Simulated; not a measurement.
# Eu4Co4Ge6, PBE: a self-consistent calculation at fixed positions

Program: an electronic-structure code (development build), plane waves with its own PAW datasets. The cell is a known structure type with other elements put in, at an estimated volume. It was generated, and needn't be a real material.

## Input

Lengths are in Å, energies in eV and positions fractional. Keys for the starting density, mixing and convergence are left out.

```yaml
crystal:
  lattice:
    - [0.0, 4.050385, 0.0]
    - [7.630525, -2.025192, 0.0]
    - [-0.904983, 2.025192, -9.080763]
  atoms:
    - { symbol: Eu, position: [0.26674, 0.86919, 0.33571] }
    - { symbol: Eu, position: [0.73326, 0.13081, 0.66429] }
    - { symbol: Eu, position: [0.39395, 0.73768, 0.94978] }
    - { symbol: Eu, position: [0.60605, 0.26232, 0.05022] }
    - { symbol: Co, position: [0.04012, 0.76594, 0.6857] }
    - { symbol: Co, position: [0.95988, 0.23406, 0.3143] }
    - { symbol: Co, position: [0.41019, 0.47324, 0.65286] }
    - { symbol: Co, position: [0.58981, 0.52676, 0.34714] }
    - { symbol: Ge, position: [0.07743, 0.02999, 0.87513] }
    - { symbol: Ge, position: [0.92257, 0.97001, 0.12487] }
    - { symbol: Ge, position: [0.15341, 0.50649, 0.19967] }
    - { symbol: Ge, position: [0.84659, 0.49351, 0.80033] }
    - { symbol: Ge, position: [0.38709, 0.2341, 0.45992] }
    - { symbol: Ge, position: [0.61291, 0.7659, 0.54008] }
kpoints:
  mp_grid: { grid: [5, 3, 2], shift: [0.5, 0.5, 0.0] }
magnetization:
  spin_polarized: false
scf:
  occupations: { method: fermi_dirac }
  lower_state_search: "off"
hamiltonian:
  pseudopotentials: { kind: paw }
  xc: pbe
basis:
  ecutwfc: 420
```

## Result

- Free energy: -81319.5724 eV per cell, -5808.5409 eV per atom (its zero depends on the PAW datasets)
- Energy extrapolated to zero smearing: -81317.8341 eV per cell
- Valence electrons: 220
- k-points at the start of the run: 16
- Spin: not polarised

Electrons near each atom are the smooth valence density's integral over a sphere (radii in Å: Eu 1.40, Co 1.39, Ge 1.40). The spheres may overlap, only waves up to 11 Å⁻¹ are summed, and the values aren't ionic charges.

| Atom | Electrons |
|---|---|
| Eu 1 | 14.78 |
| Eu 2 | 14.78 |
| Eu 3 | 14.79 |
| Eu 4 | 14.79 |
| Co 5 | 16.61 |
| Co 6 | 16.61 |
| Co 7 | 16.54 |
| Co 8 | 16.54 |
| Ge 9 | 13.12 |
| Ge 10 | 13.12 |
| Ge 11 | 13.12 |
| Ge 12 | 13.12 |
| Ge 13 | 13.16 |
| Ge 14 | 13.16 |

Long-wave Fourier components of the smooth valence density, as its integral over the cell times exp(-iG·r), in electrons:

| h k l | d, Å | Re | Im |
|---|---|---|---|
| 0 0 1 | 9.081 | -16.6 | 0.00 |
| 0 1 0 | 7.593 | -8.01 | 0.00 |
| 0 1 -1 | 6.132 | 28.7 | 0.00 |
| 0 1 1 | 5.560 | -5.43 | 0.00 |
| 0 0 2 | 4.540 | -20.4 | 0.00 |
| 0 1 -2 | 4.079 | 16.6 | 0.00 |
| 1 0 0 | 3.846 | -1.91 | 0.00 |
| 1 -1 1 | 3.846 | -1.91 | 0.00 |
| 1 0 1 | 3.806 | 10.5 | 0.00 |
| 1 -1 0 | 3.806 | 10.5 | 0.00 |
| 0 2 0 | 3.796 | -4.73 | 0.00 |
| 0 1 2 | 3.737 | 20.6 | 0.00 |
| 0 2 -1 | 3.633 | 6.05 | 0.00 |
| 0 2 1 | 3.385 | 26.1 | 0.00 |

This state isn't known to be the ground state.
